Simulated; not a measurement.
# Pd2H8Cs4, PBE: a self-consistent calculation at fixed positions

Program: an electronic-structure code (development build), plane waves with its own PAW datasets. The cell is a known structure type with other elements put in, then strained and with its atoms displaced. It was generated, and needn't be a real material.

## Input

Lengths are in Å, energies in eV and positions fractional. Keys for the starting density, mixing and convergence are left out.

```yaml
crystal:
  lattice:
    - [6.004804, 0.007483, 0.024695]
    - [0.007483, 5.894041, 0.017221]
    - [0.036002, 0.025105, 8.498881]
  atoms:
    - { symbol: Pd, position: [0.002329, 0.992632, 0.983227] }
    - { symbol: Pd, position: [0.536702, 0.513286, 0.488306] }
    - { symbol: H, position: [0.201101, 0.209368, 0.970163] }
    - { symbol: H, position: [0.321496, 0.69786, 0.499326] }
    - { symbol: H, position: [0.802786, 0.744316, 0.979315] }
    - { symbol: H, position: [0.707099, 0.287908, 0.502719] }
    - { symbol: H, position: [0.974998, 0.032216, 0.187478] }
    - { symbol: H, position: [0.482498, 0.522485, 0.701607] }
    - { symbol: H, position: [0.51477, 0.511016, 0.309296] }
    - { symbol: H, position: [0.011632, 0.985062, 0.80432] }
    - { symbol: Cs, position: [0.962486, 0.471904, 0.286289] }
    - { symbol: Cs, position: [0.007459, 0.526473, 0.732989] }
    - { symbol: Cs, position: [0.509904, 0.009996, 0.250541] }
    - { symbol: Cs, position: [0.494541, 0.976402, 0.762116] }
kpoints:
  mp_grid: { grid: [3, 3, 2], shift: [0.0, 0.0, 0.0] }
magnetization:
  spin_polarized: false
scf:
  occupations: { method: fermi_dirac }
  lower_state_search: "off"
hamiltonian:
  pseudopotentials: { kind: paw }
  xc: pbe
basis:
  ecutwfc: 420
```

## Result

- Free energy: -36758.0056 eV per cell, -2625.5718 eV per atom (its zero depends on the PAW datasets)
- Energy extrapolated to zero smearing: -36758.0056 eV per cell
- Valence electrons: 80
- k-points at the start of the run: 10
- Spin: not polarised

Electrons near each atom are the smooth valence density's integral over a sphere (radii in Å: Pd 1.40, H 0.66, Cs 1.40). The spheres may overlap, only waves up to 11 Å⁻¹ are summed, and the values aren't ionic charges.

| Atom | Electrons |
|---|---|
| Pd 1 | 17.53 |
| Pd 2 | 17.66 |
| H 3 | 0.63 |
| H 4 | 0.67 |
| H 5 | 0.61 |
| H 6 | 0.69 |
| H 7 | 0.66 |
| H 8 | 0.63 |
| H 9 | 0.75 |
| H 10 | 0.76 |
| Cs 11 | 6.73 |
| Cs 12 | 6.72 |
| Cs 13 | 6.70 |
| Cs 14 | 6.71 |

Long-wave Fourier components of the smooth valence density, as its integral over the cell times exp(-iG·r), in electrons:

| h k l | d, Å | Re | Im |
|---|---|---|---|
| 0 0 1 | 8.499 | -1.96 | 1.05 |
| 1 0 0 | 6.005 | 0.19 | 5.01 |
| 0 1 0 | 5.894 | -0.23 | 2.67 |
| 1 0 1 | 4.923 | 33.0 | -1.02 |
| 1 0 -1 | 4.885 | 27.4 | -6.97 |
| 0 1 1 | 4.856 | 31.1 | 2.14 |
| 0 1 -1 | 4.830 | 37.7 | -2.89 |
| 0 0 2 | 4.249 | 9.45 | 7.62 |
| 1 1 0 | 4.212 | 12.4 | -5.68 |
| 1 -1 0 | 4.201 | 12.4 | -3.01 |
| 1 1 1 | 3.789 | -3.31 | 4.76 |
| 1 -1 1 | 3.768 | 4.29 | 1.59 |
| 1 -1 -1 | 3.764 | 4.39 | 0.19 |
| 1 1 -1 | 3.759 | 0.14 | 4.74 |

This state isn't known to be the ground state.
